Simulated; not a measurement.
# Pt3Lu4Cs2, r2SCAN: a self-consistent calculation at fixed positions

Program: an electronic-structure code (development build), plane waves with its own PAW datasets. The cell is a known structure type with other elements put in, at an estimated volume. It was generated, and needn't be a real material.

## Input

Lengths are in Å, energies in eV and positions fractional. Keys for the starting density, mixing and convergence are left out.

```yaml
crystal:
  lattice:
    - [-5.54266, 0.0, 3.261289]
    - [5.54266, 0.0, 3.261289]
    - [0.0, 6.941084, 3.261289]
  atoms:
    - { symbol: Pt, position: [0.0, 0.0, 0.0] }
    - { symbol: Lu, position: [0.719, 0.049, 0.232] }
    - { symbol: Lu, position: [0.281, 0.951, 0.768] }
    - { symbol: Lu, position: [0.951, 0.281, 0.768] }
    - { symbol: Lu, position: [0.049, 0.719, 0.232] }
    - { symbol: Pt, position: [0.0, 0.5, 0.0] }
    - { symbol: Pt, position: [0.5, 0.0, 0.0] }
    - { symbol: Cs, position: [0.658, 0.658, 0.684] }
    - { symbol: Cs, position: [0.342, 0.342, 0.316] }
kpoints:
  mp_grid: { grid: [4, 4, 3], shift: [0.5, 0.5, 0.5] }
magnetization:
  spin_polarized: false
scf:
  occupations: { method: fermi_dirac }
  lower_state_search: "off"
hamiltonian:
  pseudopotentials: { kind: paw }
  xc: r2scan
basis:
  ecutwfc: 500
```

## Result

- Free energy: -107955.8807 eV per cell, -11995.0979 eV per atom (its zero depends on the PAW datasets)
- Energy extrapolated to zero smearing: -107955.7958 eV per cell
- Valence electrons: 172
- k-points at the start of the run: 16
- Spin: not polarised

Electrons near each atom are the smooth valence density's integral over a sphere (radii in Å: Pt 1.40, Lu 1.40, Cs 1.40). The spheres may overlap, only waves up to 11 Å⁻¹ are summed, and the values aren't ionic charges.

| Atom | Electrons |
|---|---|
| Pt 1 | 17.54 |
| Lu 2 | 23.37 |
| Lu 3 | 23.37 |
| Lu 4 | 23.37 |
| Lu 5 | 23.37 |
| Pt 6 | 17.46 |
| Pt 7 | 17.46 |
| Cs 8 | 6.73 |
| Cs 9 | 6.73 |

Long-wave Fourier components of the smooth valence density, as its integral over the cell times exp(-iG·r), in electrons:

| h k l | d, Å | Re | Im |
|---|---|---|---|
| 0 0 1 | 6.941 | 53.9 | 0.00 |
| 1 -1 0 | 5.543 | -45.2 | 0.00 |
| 1 0 0 | 5.211 | 41.4 | 0.00 |
| 1 0 1 | 5.211 | 41.4 | 0.00 |
| 0 1 0 | 5.211 | 41.4 | 0.00 |
| 0 1 1 | 5.211 | 41.4 | 0.00 |
| 1 -1 1 | 4.331 | -22.3 | 0.00 |
| 1 -1 -1 | 4.331 | -22.3 | 0.00 |
| 0 1 2 | 3.573 | -1.65 | 0.00 |
| 0 1 -1 | 3.573 | -1.65 | 0.00 |
| 1 0 -1 | 3.573 | -1.65 | 0.00 |
| 1 0 2 | 3.573 | -1.65 | 0.00 |
| 0 0 2 | 3.470 | -40.4 | 0.00 |
| 1 1 1 | 3.261 | 67.0 | 0.00 |

This state isn't known to be the ground state.
